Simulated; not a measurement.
# Tl6IO2, r2SCAN: a self-consistent calculation at fixed positions

Program: an electronic-structure code (development build), plane waves with its own PAW datasets. The cell is a crystal's, with a point defect. It was generated, and needn't be a real material.

## Input

Lengths are in Å, energies in eV and positions fractional. Keys for the starting density, mixing and convergence are left out.

```yaml
crystal:
  lattice:
    - [3.586644, 6.31926, 0.000631]
    - [-3.535214, 6.289567, 0.004795]
    - [-0.003706, 0.002788, 6.299005]
  atoms:
    - { symbol: Tl, position: [0.152561, 0.156173, 0.242373] }
    - { symbol: Tl, position: [0.839266, 0.30156, 0.749017] }
    - { symbol: Tl, position: [0.684465, 0.174323, 0.254792] }
    - { symbol: Tl, position: [0.821295, 0.870181, 0.761888] }
    - { symbol: Tl, position: [0.142863, 0.690302, 0.24173] }
    - { symbol: Tl, position: [0.331972, 0.830221, 0.744831] }
    - { symbol: I, position: [0.312353, 0.341702, 0.755326] }
    - { symbol: O, position: [0.992381, 0.009676, 0.001143] }
    - { symbol: O, position: [0.002865, 0.985238, 0.510878] }
kpoints:
  mp_grid: { grid: [3, 3, 3], shift: [0.5, 0.5, 0.5] }
magnetization:
  spin_polarized: false
scf:
  occupations: { method: fermi_dirac }
  lower_state_search: "off"
hamiltonian:
  pseudopotentials: { kind: paw }
  xc: r2scan
basis:
  ecutwfc: 500
```

## Result

- Free energy: -77415.9263 eV per cell, -8601.7696 eV per atom (its zero depends on the PAW datasets)
- Energy extrapolated to zero smearing: -77415.8737 eV per cell
- Valence electrons: 107
- k-points at the start of the run: 14
- Spin: not polarised

Electrons near each atom are the smooth valence density's integral over a sphere (radii in Å: Tl 1.40, I 1.40, O 0.95). The spheres may overlap, only waves up to 11 Å⁻¹ are summed, and the values aren't ionic charges.

| Atom | Electrons |
|---|---|
| Tl 1 | 11.20 |
| Tl 2 | 11.23 |
| Tl 3 | 11.20 |
| Tl 4 | 11.22 |
| Tl 5 | 11.21 |
| Tl 6 | 11.18 |
| I 7 | 15.09 |
| O 8 | 5.59 |
| O 9 | 5.57 |

Long-wave Fourier components of the smooth valence density, as its integral over the cell times exp(-iG·r), in electrons:

| h k l | d, Å | Re | Im |
|---|---|---|---|
| 1 1 0 | 6.304 | 20.1 | 12.8 |
| 0 0 1 | 6.299 | 1.66 | 15.2 |
| 1 0 0 | 6.223 | 19.5 | -11.4 |
| 0 1 0 | 6.179 | 19.5 | -13.7 |
| 1 1 1 | 4.458 | 1.74 | -6.23 |
| 1 1 -1 | 4.454 | -3.32 | 7.52 |
| 1 0 -1 | 4.428 | 3.62 | 7.55 |
| 1 0 1 | 4.426 | -1.77 | -7.97 |
| 0 1 1 | 4.414 | -2.66 | -5.45 |
| 0 1 -1 | 4.408 | 2.81 | 4.39 |
| 2 1 0 | 3.633 | 5.58 | 5.77 |
| 1 2 0 | 3.607 | 6.48 | -0.93 |
| 1 -1 0 | 3.561 | 5.39 | 4.85 |
| 2 2 0 | 3.152 | -15.1 | -9.50 |

This state isn't known to be the ground state.
